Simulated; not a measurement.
# Ta2S4Fe4, a composed functional: a self-consistent calculation at fixed positions

Program: an electronic-structure code (development build), plane waves with its own PAW datasets. The cell is a known structure type with other elements put in, at an estimated volume. It was generated, and needn't be a real material.

## Input

Lengths are in Å, energies in eV and positions fractional. Keys for the starting density, mixing and convergence are left out.

```yaml
crystal:
  lattice:
    - [0.0, 0.0, 5.332609]
    - [5.982464, 0.0, 0.0]
    - [2.991232, 5.452569, -2.666305]
  atoms:
    - { symbol: Ta, position: [0.25, 0.0, 0.0] }
    - { symbol: Ta, position: [0.75, 0.0, 0.0] }
    - { symbol: S, position: [0.8965, 0.2988, 0.793] }
    - { symbol: S, position: [0.1035, 0.7012, 0.207] }
    - { symbol: S, position: [0.6035, 0.0918, 0.207] }
    - { symbol: S, position: [0.3965, 0.9082, 0.793] }
    - { symbol: Fe, position: [0.1478, 0.1972, 0.2956] }
    - { symbol: Fe, position: [0.8522, 0.8028, 0.7044] }
    - { symbol: Fe, position: [0.3522, 0.4928, 0.7044] }
    - { symbol: Fe, position: [0.6478, 0.5072, 0.2956] }
kpoints:
  mp_grid: { grid: [4, 4, 4], shift: [0.0, 0.0, 0.5] }
magnetization:
  spin_polarized: false
scf:
  occupations: { method: fermi_dirac }
  lower_state_search: "off"
hamiltonian:
  pseudopotentials: { kind: paw }
  xc:
    exchange: { pbe: { weight: 1.0, kappa: 0.755, mu: 0.2341 } }
    correlation: lyp
total_charge: 1
basis:
  ecutwfc: 420
```

## Result

- Free energy: -41438.9412 eV per cell, -4143.8941 eV per atom (its zero depends on the PAW datasets)
- Energy extrapolated to zero smearing: -41438.4660 eV per cell
- Valence electrons: 113
- k-points at the start of the run: 17
- Spin: not polarised

Electrons near each atom are the smooth valence density's integral over a sphere (radii in Å: Ta 1.40, S 1.32, Fe 1.40). The spheres may overlap, only waves up to 11 Å⁻¹ are summed, and the values aren't ionic charges.

| Atom | Electrons |
|---|---|
| Ta 1 | 12.71 |
| Ta 2 | 12.71 |
| S 3 | 5.99 |
| S 4 | 5.99 |
| S 5 | 5.99 |
| S 6 | 5.99 |
| Fe 7 | 15.04 |
| Fe 8 | 15.04 |
| Fe 9 | 15.04 |
| Fe 10 | 15.04 |

Long-wave Fourier components of the smooth valence density, as its integral over the cell times exp(-iG·r), in electrons:

| h k l | d, Å | Re | Im |
|---|---|---|---|
| 0 0 1 | 5.453 | 9.70 | 0.00 |
| 0 1 0 | 5.245 | 6.33 | 0.00 |
| 0 1 1 | 5.245 | 6.33 | 0.00 |
| 1 -1 0 | 3.215 | 27.1 | 0.00 |
| 1 1 1 | 3.215 | -27.1 | 0.00 |
| 1 1 -1 | 3.215 | 27.1 | 0.00 |
| 1 -1 -2 | 3.215 | -27.1 | 0.00 |
| 0 1 2 | 3.107 | 37.1 | 0.00 |
| 0 1 -1 | 3.107 | 37.1 | 0.00 |
| 0 2 1 | 2.991 | -11.5 | 0.00 |
| 0 0 2 | 2.726 | -31.9 | 0.00 |
| 2 0 -1 | 2.666 | 39.6 | 0.00 |
| 0 2 0 | 2.623 | 14.0 | 0.00 |
| 0 2 2 | 2.623 | 14.0 | 0.00 |

This state isn't known to be the ground state.
